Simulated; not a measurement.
# In2Se4Tl2, r2SCAN: a self-consistent calculation at fixed positions

Program: an electronic-structure code (development build), plane waves with its own PAW datasets. The cell is strained, with displaced atoms. It was generated, and needn't be a real material.

## Input

Lengths are in Å, energies in eV and positions fractional. Keys for the starting density, mixing and convergence are left out.

```yaml
crystal:
  lattice:
    - [-4.043192, 4.043629, 3.436951]
    - [4.042122, -4.036157, 3.426868]
    - [4.045602, 4.038566, -3.428132]
  atoms:
    - { symbol: In, position: [0.757504, 0.250991, 0.503307] }
    - { symbol: In, position: [0.254503, 0.756159, 0.503666] }
    - { symbol: Se, position: [0.670819, 0.165457, 0.844627] }
    - { symbol: Se, position: [0.178002, 0.338094, 0.499608] }
    - { symbol: Se, position: [0.309509, 0.823698, 0.143039] }
    - { symbol: Se, position: [0.813734, 0.670365, 0.496781] }
    - { symbol: Tl, position: [0.238776, 0.245872, 0.989694] }
    - { symbol: Tl, position: [0.75118, 0.751694, 0.998486] }
kpoints:
  mp_grid: { grid: [4, 4, 3], shift: [0.0, 0.0, 0.0] }
magnetization:
  spin_polarized: false
scf:
  occupations: { method: tetrahedron }
  lower_state_search: "off"
hamiltonian:
  pseudopotentials: { kind: paw }
  xc: r2scan
basis:
  ecutwfc: 500
```

## Result

- Free energy: -56058.6265 eV per cell, -7007.3283 eV per atom (its zero depends on the PAW datasets)
- Valence electrons: 116
- k-points at the start of the run: 26
- Spin: not polarised

Electrons near each atom are the smooth valence density's integral over a sphere (radii in Å: In 1.40, Se 1.40, Tl 1.40). The spheres may overlap, only waves up to 11 Å⁻¹ are summed, and the values aren't ionic charges.

| Atom | Electrons |
|---|---|
| In 1 | 11.41 |
| In 2 | 11.45 |
| Se 3 | 15.04 |
| Se 4 | 15.05 |
| Se 5 | 14.99 |
| Se 6 | 14.99 |
| Tl 7 | 11.15 |
| Tl 8 | 11.15 |

Long-wave Fourier components of the smooth valence density, as the integral over the cell of the density times exp(-iG·r), in electrons:

| h k l | d, Å | Re | Im |
|---|---|---|---|
| 0 0 1 | 5.719 | -12.0 | 1.57 |
| 1 -1 0 | 5.715 | -12.3 | 0.90 |
| 1 0 0 | 5.237 | 0.77 | -0.42 |
| 1 0 -1 | 5.234 | 1.66 | 0.12 |
| 0 1 0 | 5.232 | -0.02 | 0.85 |
| 0 1 -1 | 5.226 | 1.41 | -0.47 |
| 1 -1 -1 | 4.044 | 7.93 | -0.55 |
| 1 -1 1 | 4.041 | 4.99 | -1.61 |
| 1 1 -1 | 3.432 | 15.0 | 1.68 |
| 1 0 1 | 3.201 | -30.6 | -2.51 |
| 0 1 1 | 3.201 | 34.5 | 1.52 |
| 2 -1 0 | 3.201 | 30.9 | 2.58 |
| 2 -1 -1 | 3.201 | -33.4 | -2.15 |
| 1 0 -2 | 3.199 | 32.3 | -0.32 |

This state isn't known to be the ground state.
